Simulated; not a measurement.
# C2Br4, PBE: a self-consistent calculation at fixed positions

Program: an electronic-structure code (development build), plane waves with its own PAW datasets. The cell is a known structure type with other elements put in, at an estimated volume. It was generated, and needn't be a real material.

## Input

Lengths are in Å, energies in eV and positions fractional. Keys for the starting density, mixing and convergence are left out.

```yaml
crystal:
  lattice:
    - [6.654673, 0.0, 0.0]
    - [0.0, 5.987296, 0.0]
    - [0.0, 0.0, 3.497699]
  atoms:
    - { symbol: C, position: [0.0, 0.0, 0.0] }
    - { symbol: C, position: [0.5, 0.5, 0.5] }
    - { symbol: Br, position: [0.359, 0.27, 0.0] }
    - { symbol: Br, position: [0.641, 0.73, 0.0] }
    - { symbol: Br, position: [0.859, 0.23, 0.5] }
    - { symbol: Br, position: [0.141, 0.77, 0.5] }
kpoints:
  mp_grid: { grid: [3, 3, 5], shift: [0.5, 0.5, 0.0] }
magnetization:
  spin_polarized: false
scf:
  occupations: { method: fermi_dirac }
  lower_state_search: "off"
hamiltonian:
  pseudopotentials: { kind: paw }
  xc: pbe
basis:
  ecutwfc: 420
```

## Result

- Free energy: -11625.1060 eV per cell, -1937.5177 eV per atom (its zero depends on the PAW datasets)
- Energy extrapolated to zero smearing: -11625.0950 eV per cell
- Valence electrons: 36
- k-points at the start of the run: 12
- Spin: not polarised

Electrons near each atom are the smooth valence density's integral over a sphere (radii in Å: C 1.06, Br 1.40). The spheres may overlap, only waves up to 11 Å⁻¹ are summed, and the values aren't ionic charges.

| Atom | Electrons |
|---|---|
| C 1 | 3.00 |
| C 2 | 3.00 |
| Br 3 | 5.92 |
| Br 4 | 5.92 |
| Br 5 | 5.92 |
| Br 6 | 5.92 |

Long-wave Fourier components of the smooth valence density, as its integral over the cell times exp(-iG·r), in electrons:

| h k l | d, Å | Re | Im |
|---|---|---|---|
| 1 1 0 | 4.451 | 7.21 | 0.00 |
| 1 -1 0 | 4.451 | 7.21 | 0.00 |
| 2 0 0 | 3.327 | 2.06 | 0.00 |
| 1 0 1 | 3.096 | -3.19 | 0.00 |
| 1 0 -1 | 3.096 | -3.19 | 0.00 |
| 0 1 1 | 3.020 | 2.77 | 0.00 |
| 0 1 -1 | 3.020 | 2.77 | 0.00 |
| 0 2 0 | 2.994 | -6.58 | 0.00 |
| 2 1 0 | 2.908 | 10.2 | 0.00 |
| 2 -1 0 | 2.908 | -10.2 | 0.00 |
| 1 1 1 | 2.750 | -7.21 | 0.00 |
| 1 1 -1 | 2.750 | -7.21 | 0.00 |
| 1 -1 1 | 2.750 | 7.21 | 0.00 |
| 1 -1 -1 | 2.750 | 7.21 | 0.00 |

This state isn't known to be the ground state.
